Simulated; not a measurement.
# CaZrO3, a composed functional: a self-consistent calculation at fixed positions

Program: an electronic-structure code (development build), plane waves with its own PAW datasets. The cell is strained, with displaced atoms. It was generated, and needn't be a real material.

## Input

Lengths are in Å, energies in eV and positions fractional. Keys for the starting density, mixing and convergence are left out.

```yaml
crystal:
  lattice:
    - [4.125196, 0.014913, 0.000244]
    - [0.014913, 4.12439, 0.006259]
    - [0.000244, 0.006259, 4.115962]
  atoms:
    - { symbol: Ca, position: [0.001543, 0.003209, 0.007827] }
    - { symbol: Zr, position: [0.504927, 0.495859, 0.500767] }
    - { symbol: O, position: [0.48851, 0.506136, 0.985059] }
    - { symbol: O, position: [0.010861, 0.491982, 0.502387] }
    - { symbol: O, position: [0.509826, 0.00357, 0.488373] }
kpoints:
  mp_grid: { grid: [4, 5, 5], shift: [0.5, 0.0, 0.5] }
magnetization:
  spin_polarized: false
scf:
  occupations: { method: fermi_dirac }
  lower_state_search: "off"
hamiltonian:
  pseudopotentials: { kind: paw }
  xc: { exchange: r2scan, correlation: pbe }
basis:
  ecutwfc: 500
```

## Result

- Free energy: -7731.3186 eV per cell, -1546.2637 eV per atom (its zero depends on the PAW datasets)
- Energy extrapolated to zero smearing: -7731.3186 eV per cell
- Valence electrons: 40
- k-points at the start of the run: 50
- Spin: not polarised

Electrons near each atom are the smooth valence density's integral over a sphere (radii in Å: Ca 1.40, Zr 1.40, O 0.95). The spheres may overlap, only waves up to 11 Å⁻¹ are summed, and the values aren't ionic charges.

| Atom | Electrons |
|---|---|
| Ca 1 | 8.19 |
| Zr 2 | 10.60 |
| O 3 | 5.80 |
| O 4 | 5.79 |
| O 5 | 5.79 |

Long-wave Fourier components of the smooth valence density, as the integral over the cell of the density times exp(-iG·r), in electrons:

| h k l | d, Å | Re | Im |
|---|---|---|---|
| 1 0 0 | 4.125 | -6.24 | -0.25 |
| 0 1 0 | 4.124 | -6.24 | -0.53 |
| 0 0 1 | 4.116 | -6.27 | -0.11 |
| 1 1 0 | 2.927 | 6.60 | 0.43 |
| 0 1 1 | 2.918 | 6.56 | -0.58 |
| 1 0 1 | 2.914 | 6.62 | -0.85 |
| 1 0 -1 | 2.913 | 6.52 | -0.20 |
| 0 1 -1 | 2.909 | 6.59 | 1.67 |
| 1 -1 0 | 2.906 | 6.53 | 0.95 |
| 1 1 1 | 2.388 | 11.5 | 0.00 |
| 1 1 -1 | 2.383 | 11.5 | -0.76 |
| 1 -1 -1 | 2.376 | 11.4 | -0.26 |
| 1 -1 1 | 2.372 | 11.4 | 0.49 |
| 2 0 0 | 2.063 | 16.7 | -0.66 |

This state isn't known to be the ground state.
